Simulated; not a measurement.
# Sb4Nd3Pt7, PBE: a self-consistent calculation at fixed positions

Program: an electronic-structure code (development build), plane waves with its own PAW datasets. The cell is strained, with displaced atoms. It was generated, and needn't be a real material.

## Input

Lengths are in Å, energies in eV and positions fractional. Keys for the starting density, mixing and convergence are left out.

```yaml
crystal:
  lattice:
    - [0.000703, 4.391127, -0.014595]
    - [8.369007, -2.194218, 0.022743]
    - [-1.840478, 2.22266, -8.250761]
  atoms:
    - { symbol: Sb, position: [0.346105, 0.132322, 0.405812] }
    - { symbol: Sb, position: [0.636343, 0.859729, 0.588081] }
    - { symbol: Nd, position: [0.176333, 0.660483, 0.308378] }
    - { symbol: Nd, position: [0.827736, 0.337446, 0.6787] }
    - { symbol: Nd, position: [0.504927, 0.001217, 0.00102] }
    - { symbol: Pt, position: [0.185058, 0.071475, 0.718585] }
    - { symbol: Pt, position: [0.838668, 0.936247, 0.270173] }
    - { symbol: Pt, position: [0.380504, 0.608865, 0.851723] }
    - { symbol: Pt, position: [0.623674, 0.396036, 0.144159] }
    - { symbol: Pt, position: [0.005904, 0.710933, 0.687177] }
    - { symbol: Pt, position: [0.986753, 0.29147, 0.315395] }
    - { symbol: Pt, position: [0.508635, 0.500573, 0.496362] }
    - { symbol: Sb, position: [0.186741, 0.317322, 0.978095] }
    - { symbol: Sb, position: [0.823995, 0.682387, 0.026848] }
kpoints:
  mp_grid: { grid: [4, 3, 3], shift: [0.5, 0.5, 0.0] }
magnetization:
  spin_polarized: false
scf:
  occupations: { method: fermi_dirac }
  lower_state_search: "off"
hamiltonian:
  pseudopotentials: { kind: paw }
  xc: pbe
basis:
  ecutwfc: 420
```

## Result

- Free energy: -135599.0818 eV per cell, -9685.6487 eV per atom (its zero depends on the PAW datasets)
- Energy extrapolated to zero smearing: -135598.0885 eV per cell
- Valence electrons: 228
- k-points at the start of the run: 18
- Spin: not polarised

Electrons near each atom are the smooth valence density's integral over a sphere (radii in Å: Sb 1.40, Nd 1.40, Pt 1.40). The spheres may overlap, only waves up to 11 Å⁻¹ are summed, and the values aren't ionic charges.

| Atom | Electrons |
|---|---|
| Sb 1 | 13.17 |
| Sb 2 | 13.14 |
| Nd 3 | 11.51 |
| Nd 4 | 11.51 |
| Nd 5 | 11.44 |
| Pt 6 | 16.98 |
| Pt 7 | 17.01 |
| Pt 8 | 17.04 |
| Pt 9 | 17.09 |
| Pt 10 | 16.96 |
| Pt 11 | 16.97 |
| Pt 12 | 16.86 |
| Sb 13 | 13.29 |
| Sb 14 | 13.30 |

Long-wave Fourier components of the smooth valence density, as its integral over the cell times exp(-iG·r), in electrons:

| h k l | d, Å | Re | Im |
|---|---|---|---|
| 0 0 1 | 8.240 | -8.34 | -1.55 |
| 0 1 0 | 8.165 | -14.9 | 0.05 |
| 0 1 -1 | 6.566 | 11.0 | 0.82 |
| 0 1 1 | 5.251 | -29.0 | 0.72 |
| 1 -1 1 | 4.169 | 3.39 | -0.39 |
| 1 0 0 | 4.160 | 1.58 | -0.21 |
| 0 0 2 | 4.120 | -11.6 | -2.53 |
| 0 2 0 | 4.082 | -2.46 | -1.24 |
| 1 0 1 | 4.059 | 16.4 | -2.04 |
| 0 1 -2 | 4.054 | -23.2 | -0.06 |
| 1 -1 0 | 4.043 | 22.3 | -1.83 |
| 0 2 -1 | 4.027 | -27.2 | 2.76 |
| 1 -1 2 | 3.464 | -17.9 | 0.30 |
| 1 0 -1 | 3.443 | -20.0 | 2.12 |

This state isn't known to be the ground state.
